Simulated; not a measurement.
# Sr2Ag2As2, r2SCAN: a self-consistent calculation at fixed positions

Program: an electronic-structure code (development build), plane waves with its own PAW datasets. The cell is a known structure type with other elements put in, at an estimated volume. It was generated, and needn't be a real material.

## Input

Lengths are in Å, energies in eV and positions fractional. Keys for the starting density, mixing and convergence are left out.

```yaml
crystal:
  lattice:
    - [2.288857, 3.964414, 0.0]
    - [-2.288857, 3.964414, 0.0]
    - [0.0, 0.0, 8.2838]
  atoms:
    - { symbol: Sr, position: [0.3333, 0.3334, 0.25] }
    - { symbol: Sr, position: [0.6666, 0.6667, 0.75] }
    - { symbol: Ag, position: [0.0, 0.0, 0.0] }
    - { symbol: Ag, position: [0.0, 0.0, 0.5] }
    - { symbol: As, position: [0.3333, 0.3334, 0.75] }
    - { symbol: As, position: [0.6666, 0.6667, 0.25] }
kpoints:
  mp_grid: { grid: [5, 5, 2], shift: [0.0, 0.0, 0.0] }
magnetization:
  spin_polarized: false
scf:
  occupations: { method: fermi_dirac }
  lower_state_search: "off"
hamiltonian:
  pseudopotentials: { kind: paw }
  xc: r2scan
basis:
  ecutwfc: 500
```

## Result

- Free energy: -32047.2501 eV per cell, -5341.2084 eV per atom (its zero depends on the PAW datasets)
- Energy extrapolated to zero smearing: -32047.2271 eV per cell
- Valence electrons: 88
- k-points at the start of the run: 18
- Spin: not polarised

Electrons near each atom are the smooth valence density's integral over a sphere (radii in Å: Sr 1.40, Ag 1.40, As 1.40). The spheres may overlap, only waves up to 11 Å⁻¹ are summed, and the values aren't ionic charges.

| Atom | Electrons |
|---|---|
| Sr 1 | 8.31 |
| Sr 2 | 8.31 |
| Ag 3 | 17.89 |
| Ag 4 | 17.89 |
| As 5 | 14.18 |
| As 6 | 14.18 |

Long-wave Fourier components of the smooth valence density, as its integral over the cell times exp(-iG·r), in electrons:

| h k l | d, Å | Re | Im |
|---|---|---|---|
| 0 0 2 | 4.142 | -6.73 | 0.00 |
| 1 0 0 | 3.964 | 11.9 | -0.01 |
| 0 1 0 | 3.964 | 11.9 | 0.01 |
| 1 1 0 | 3.964 | 11.9 | 0.00 |
| 1 0 1 | 3.576 | 9.87 | 0.00 |
| 1 0 -1 | 3.576 | -9.87 | 0.00 |
| 0 1 1 | 3.576 | 9.87 | 0.00 |
| 0 1 -1 | 3.576 | -9.87 | 0.00 |
| 1 1 1 | 3.576 | -9.87 | 0.00 |
| 1 1 -1 | 3.576 | 9.87 | 0.00 |
| 1 0 2 | 2.864 | 38.6 | 0.00 |
| 1 0 -2 | 2.864 | 38.6 | 0.00 |
| 0 1 2 | 2.864 | 38.6 | 0.00 |
| 0 1 -2 | 2.864 | 38.6 | 0.00 |

This state isn't known to be the ground state.
